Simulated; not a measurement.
# OsZn, PBE: a self-consistent calculation at fixed positions

Program: an electronic-structure code (development build), plane waves with its own PAW datasets. The cell is a known structure type with other elements put in, at an estimated volume. It was generated, and needn't be a real material.

## Input

Lengths are in Å, energies in eV and positions fractional. Keys for the starting density, mixing and convergence are left out.

```yaml
crystal:
  lattice:
    - [0.0, 2.42176401, 2.42176401]
    - [2.42176401, 0.0, 2.42176401]
    - [2.42176401, 2.42176401, 0.0]
  atoms:
    - { symbol: Os, position: [0.0, 0.0, 0.0], spin: 2, spin_axis: [1.0, 0.0, 0.0] }
    - { symbol: Zn, position: [0.5, 0.5, 0.5] }
kpoints:
  mp_grid: { grid: [6, 6, 6], shift: [0.0, 0.0, 0.0] }
magnetization:
  noncollinear: true
  spin_orbit: false
  spin_spiral: { q: [0.0, 0.0, 0.0] }
scf:
  occupations: { method: fermi_dirac }
hamiltonian:
  pseudopotentials: { kind: paw }
  xc: pbe
basis:
  ecutwfc: 420
```

## Result

- Free energy: -14700.8277 eV per cell, -7350.4138 eV per atom (its zero depends on the PAW datasets)
- Energy extrapolated to zero smearing: -14700.7805 eV per cell
- Valence electrons: 28
- k-points at the start of the run: 16
- Spin: spinor wavefunctions

Electrons near each atom are the smooth valence density's integral over a sphere (radii in Å: Os 1.40, Zn 1.40). The spheres may overlap, only waves up to 11 Å⁻¹ are summed, and the values aren't ionic charges. The spin moments are the program's own, under a smooth weight round each atom that overlaps its neighbours', so an atom can show some of a neighbour's spin and they needn't add up to the total. Each is in the spiral's frame at its atom.

| Atom | Electrons | Spin moment (x, y, z), μB |
|---|---|---|
| Os 1 | 14.90 | 0.05, 0.00, 0.00 |
| Zn 2 | 12.22 | 0.01, 0.00, 0.00 |

Long-wave Fourier components of the smooth valence density, as its integral over the cell times exp(-iG·r), in electrons:

| h k l | d, Å | Re | Im |
|---|---|---|---|
| 0 0 1 | 2.796 | 0.32 | 0.00 |
| 0 1 0 | 2.796 | 0.32 | 0.00 |
| 1 0 0 | 2.796 | 0.32 | 0.00 |
| 1 1 1 | 2.796 | 0.32 | 0.00 |
| 0 1 1 | 2.422 | 14.3 | 0.00 |
| 1 0 1 | 2.422 | 14.3 | 0.00 |
| 1 1 0 | 2.422 | 14.3 | 0.00 |
| 0 1 -1 | 1.712 | 9.21 | 0.00 |
| 1 0 -1 | 1.712 | 9.21 | 0.00 |
| 1 1 2 | 1.712 | 9.21 | 0.00 |
| 1 2 1 | 1.712 | 9.21 | 0.00 |
| 1 -1 0 | 1.712 | 9.21 | 0.00 |
| 2 1 1 | 1.712 | 9.21 | 0.00 |
| 0 1 2 | 1.460 | -2.24 | 0.00 |

This state isn't known to be the ground state.
